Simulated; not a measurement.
# Hg2Ca6, r2SCAN: a self-consistent calculation at fixed positions

Program: an electronic-structure code (development build), plane waves with its own PAW datasets. The cell is a known structure type with other elements put in, at an estimated volume. It was generated, and needn't be a real material.

## Input

Lengths are in Å, energies in eV and positions fractional. Keys for the starting density, mixing and convergence are left out.

```yaml
crystal:
  lattice:
    - [5.579728, 0.0, 0.0]
    - [-2.789864, 4.83219, 0.0]
    - [0.0, 0.0, 9.888451]
  atoms:
    - { symbol: Hg, position: [0.3333, 0.6667, 0.25] }
    - { symbol: Hg, position: [0.6666, 0.3333, 0.75] }
    - { symbol: Ca, position: [0.0, 0.0, 0.25] }
    - { symbol: Ca, position: [0.0, 0.0, 0.75] }
    - { symbol: Ca, position: [0.3333, 0.6667, 0.583] }
    - { symbol: Ca, position: [0.6666, 0.3333, 0.083] }
    - { symbol: Ca, position: [0.3333, 0.6667, 0.917] }
    - { symbol: Ca, position: [0.6667, 0.3334, 0.417] }
kpoints:
  mp_grid: { grid: [4, 4, 2], shift: [0.0, 0.0, 0.5] }
magnetization:
  spin_polarized: false
scf:
  occupations: { method: cold, width: 0.2707 }
  lower_state_search: "off"
hamiltonian:
  pseudopotentials: { kind: paw }
  xc: r2scan
basis:
  ecutwfc: 500
```

## Result

- Free energy: -38587.4945 eV per cell, -4823.4368 eV per atom (its zero depends on the PAW datasets)
- Energy extrapolated to zero smearing: -38587.4644 eV per cell
- Valence electrons: 100
- k-points at the start of the run: 16
- Spin: not polarised

Electrons near each atom are the smooth valence density's integral over a sphere (radii in Å: Hg 1.40, Ca 1.40). The spheres may overlap, only waves up to 11 Å⁻¹ are summed, and the values aren't ionic charges.

| Atom | Electrons |
|---|---|
| Hg 1 | 18.62 |
| Hg 2 | 18.62 |
| Ca 3 | 8.36 |
| Ca 4 | 8.36 |
| Ca 5 | 8.36 |
| Ca 6 | 8.36 |
| Ca 7 | 8.36 |
| Ca 8 | 8.36 |

Long-wave Fourier components of the smooth valence density, as its integral over the cell times exp(-iG·r), in electrons:

| h k l | d, Å | Re | Im |
|---|---|---|---|
| 0 0 2 | 4.944 | -33.5 | 0.00 |
| 0 1 0 | 4.832 | -16.6 | 0.00 |
| 1 0 0 | 4.832 | -16.6 | -0.01 |
| 1 -1 0 | 4.832 | -16.6 | -0.01 |
| 0 1 1 | 4.341 | 15.3 | 0.00 |
| 0 1 -1 | 4.341 | -15.3 | 0.00 |
| 1 0 1 | 4.341 | -15.3 | -0.01 |
| 1 0 -1 | 4.341 | 15.3 | 0.00 |
| 1 -1 1 | 4.341 | 15.3 | 0.00 |
| 1 -1 -1 | 4.341 | -15.3 | 0.00 |
| 0 1 2 | 3.456 | -4.58 | 0.00 |
| 0 1 -2 | 3.456 | -4.58 | 0.00 |
| 1 0 2 | 3.456 | -4.57 | 0.01 |
| 1 0 -2 | 3.456 | -4.57 | 0.00 |

This state isn't known to be the ground state.
